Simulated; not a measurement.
# AgZn2Au, PBE: a self-consistent calculation at fixed positions

Program: an electronic-structure code (development build), plane waves with its own PAW datasets. The cell is a known structure type with other elements put in, then strained and with its atoms displaced. It was generated, and needn't be a real material.

## Input

Lengths are in Å, energies in eV and positions fractional. Keys for the starting density, mixing and convergence are left out.

```yaml
crystal:
  lattice:
    - [-0.012131, 3.110033, 3.114097]
    - [3.102564, -0.009247, 3.111213]
    - [3.102735, 3.10732, -0.009418]
  atoms:
    - { symbol: Ag, position: [0.98209, 0.003587, 0.027441] }
    - { symbol: Zn, position: [0.244951, 0.237019, 0.24449] }
    - { symbol: Zn, position: [0.749032, 0.724686, 0.749754] }
    - { symbol: Au, position: [0.441307, 0.528448, 0.516722] }
kpoints:
  mp_grid: { grid: [5, 5, 5], shift: [0.0, 0.0, 0.0] }
magnetization:
  spin_polarized: false
scf:
  occupations: { method: tetrahedron }
  lower_state_search: "off"
hamiltonian:
  pseudopotentials: { kind: paw }
  xc: pbe
basis:
  ecutwfc: 420
```

## Result

- Free energy: -27378.2891 eV per cell, -6844.5723 eV per atom (its zero depends on the PAW datasets)
- Valence electrons: 62
- k-points at the start of the run: 63
- Spin: not polarised

Electrons near each atom are the smooth valence density's integral over a sphere (radii in Å: Ag 1.40, Zn 1.40, Au 1.40). The spheres may overlap, only waves up to 11 Å⁻¹ are summed, and the values aren't ionic charges.

| Atom | Electrons |
|---|---|
| Ag 1 | 18.20 |
| Zn 2 | 11.46 |
| Zn 3 | 11.47 |
| Au 4 | 18.00 |

Long-wave Fourier components of the smooth valence density, as its integral over the cell times exp(-iG·r), in electrons:

| h k l | d, Å | Re | Im |
|---|---|---|---|
| 1 0 0 | 3.602 | 1.76 | -3.27 |
| 0 0 1 | 3.597 | 0.87 | -1.01 |
| 0 1 0 | 3.597 | 0.20 | 1.99 |
| 1 1 1 | 3.583 | 0.88 | -2.28 |
| 1 1 0 | 3.117 | 7.76 | 1.06 |
| 1 0 1 | 3.113 | 7.42 | 1.75 |
| 0 1 1 | 3.109 | 7.26 | -8.31 |
| 1 0 -1 | 2.206 | 30.1 | 6.39 |
| 0 1 -1 | 2.205 | 31.1 | 2.20 |
| 1 -1 0 | 2.204 | 29.9 | 4.12 |
| 2 1 1 | 2.200 | 30.2 | 6.26 |
| 1 2 1 | 2.197 | 30.6 | 2.01 |
| 1 1 2 | 2.196 | 30.7 | -0.13 |
| 1 1 -1 | 1.882 | 0.86 | 0.08 |

This state isn't known to be the ground state.
